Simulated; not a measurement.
# CoV2O6, r2SCAN: a self-consistent calculation at fixed positions

Program: an electronic-structure code (development build), plane waves with its own PAW datasets. The cell matches entry 2002322 of the Crystallography Open Database, at 1.000 times its volume per atom.

## Input

Lengths are in Å, energies in eV and positions fractional. Keys for the starting density, mixing and convergence are left out.

```yaml
crystal:
  lattice:
    - [4.62869266, 1.75426251, 0.0]
    - [4.62869266, -1.75426251, 0.0]
    - [2.43418426, 0.0, -6.16375237]
  atoms:
    - { symbol: Co, position: [0.0, 0.0, 0.0] }
    - { symbol: V, position: [0.8148, 0.7978, 0.6554] }
    - { symbol: V, position: [0.2022, 0.1852, 0.3446] }
    - { symbol: O, position: [0.673, 0.635, 0.89] }
    - { symbol: O, position: [0.365, 0.327, 0.11] }
    - { symbol: O, position: [0.978, 0.952, 0.723] }
    - { symbol: O, position: [0.048, 0.022, 0.277] }
    - { symbol: O, position: [0.708, 0.676, 0.436] }
    - { symbol: O, position: [0.324, 0.292, 0.564] }
kpoints:
  mp_grid: { grid: [6, 6, 3], shift: [0.5, 0.5, 0.0] }
magnetization:
  spin_polarized: false
scf:
  occupations: { method: fermi_dirac }
  lower_state_search: "off"
hamiltonian:
  pseudopotentials: { kind: paw }
  xc: r2scan
basis:
  ecutwfc: 500
```

## Result

- Free energy: -14380.1452 eV per cell, -1597.7939 eV per atom (its zero depends on the PAW datasets)
- Energy extrapolated to zero smearing: -14380.0662 eV per cell
- Valence electrons: 79
- k-points at the start of the run: 33
- Spin: not polarised

Electrons near each atom are the smooth valence density's integral over a sphere (radii in Å: Co 1.39, V 1.40, O 0.95). The spheres may overlap, only waves up to 11 Å⁻¹ are summed, and the values aren't ionic charges.

| Atom | Electrons |
|---|---|
| Co 1 | 16.38 |
| V 2 | 14.32 |
| V 3 | 14.32 |
| O 4 | 5.71 |
| O 5 | 5.71 |
| O 6 | 5.73 |
| O 7 | 5.73 |
| O 8 | 5.81 |
| O 9 | 5.81 |

Long-wave Fourier components of the smooth valence density, as the integral over the cell of the density times exp(-iG·r), in electrons:

| h k l | d, Å | Re | Im |
|---|---|---|---|
| 0 0 1 | 6.164 | -0.73 | 0.00 |
| 1 1 1 | 4.361 | 13.8 | 0.00 |
| 1 1 0 | 4.305 | -2.90 | 0.00 |
| 0 1 0 | 3.249 | 19.2 | 0.08 |
| 1 0 0 | 3.249 | 19.2 | -0.08 |
| 1 1 2 | 3.103 | 28.2 | 0.00 |
| 0 0 2 | 3.082 | 5.76 | 0.00 |
| 0 1 1 | 3.054 | -9.12 | -1.53 |
| 1 0 1 | 3.054 | -9.12 | 1.53 |
| 1 1 -1 | 3.043 | 31.4 | 0.00 |
| 0 1 -1 | 2.723 | 21.6 | 0.58 |
| 1 0 -1 | 2.723 | 21.6 | -0.58 |
| 0 1 2 | 2.409 | 1.06 | -1.52 |
| 1 0 2 | 2.409 | 1.06 | 1.52 |

This state isn't known to be the ground state. Spin polarisation was switched off, and a magnetic state may lie much lower.
